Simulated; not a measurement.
# W2Se4, a composed functional: a self-consistent calculation at fixed positions

Program: an electronic-structure code (development build), plane waves with its own PAW datasets. The cell is strained, with displaced atoms. It was generated, and needn't be a real material.

## Input

Lengths are in Å, energies in eV and positions fractional. Keys for the starting density, mixing and convergence are left out.

```yaml
crystal:
  lattice:
    - [1.598876, 2.85686, 0.020563]
    - [-1.617384, 2.867546, -0.002325]
    - [0.090229, 0.041512, 13.183639]
  atoms:
    - { symbol: W, position: [0.372541, 0.311345, 0.25236] }
    - { symbol: W, position: [0.645205, 0.703091, 0.7441] }
    - { symbol: Se, position: [0.317028, 0.353096, 0.631206] }
    - { symbol: Se, position: [0.6655, 0.667062, 0.11733] }
    - { symbol: Se, position: [0.30446, 0.355396, 0.879523] }
    - { symbol: Se, position: [0.67419, 0.683735, 0.368624] }
kpoints:
  mp_grid: { grid: [4, 4, 1], shift: [0, 0, 0] }
magnetization:
  spin_polarized: false
scf:
  occupations: { method: fermi_dirac }
hamiltonian:
  pseudopotentials: { kind: paw }
  xc: { exchange: pbesol, correlation: pbesol, exx: { coeff: 0.381 } }
basis:
  ecutwfc: 420
```

## Result

The hybrid ran on the mesh above. Its free energy and density were then corrected to a 6×6×2 mesh, by adding the change that a PBEsol run showed between the two meshes.

- Free energy: -42403.8608 eV per cell, -7067.3101 eV per atom (its zero depends on the PAW datasets)
- Valence electrons: 92
- k-points at the start of the run: 10
- Spin: not polarised

Electrons near each atom are the smooth valence density's integral over a sphere (radii in Å: W 1.40, Se 1.40). The spheres may overlap, only waves up to 11 Å⁻¹ are summed, and the values aren't ionic charges.

| Atom | Electrons |
|---|---|
| W 1 | 12.65 |
| W 2 | 12.70 |
| Se 3 | 15.54 |
| Se 4 | 15.16 |
| Se 5 | 15.16 |
| Se 6 | 15.48 |

Long-wave Fourier components of the smooth valence density, as its integral over the cell times exp(-iG·r), in electrons:

| h k l | d, Å | Re | Im |
|---|---|---|---|
| 0 0 1 | 13.182 | 1.02 | 0.21 |
| 0 0 2 | 6.591 | -24.1 | -0.49 |
| 0 0 3 | 4.394 | 5.84 | -0.40 |
| 0 0 4 | 3.296 | -29.4 | -0.24 |
| 1 1 0 | 2.862 | -29.4 | 1.46 |
| 0 1 0 | 2.812 | -26.6 | 2.25 |
| 1 1 1 | 2.801 | -12.9 | -1.33 |
| 1 0 0 | 2.796 | -26.5 | -0.59 |
| 1 1 -1 | 2.793 | 13.3 | -0.47 |
| 0 1 -1 | 2.755 | -13.3 | 1.60 |
| 0 1 1 | 2.745 | 10.9 | -2.09 |
| 1 0 1 | 2.744 | 16.2 | 1.63 |
| 1 0 -1 | 2.727 | -16.3 | -2.46 |
| 0 0 5 | 2.636 | -7.09 | -0.86 |

This state isn't known to be the ground state.
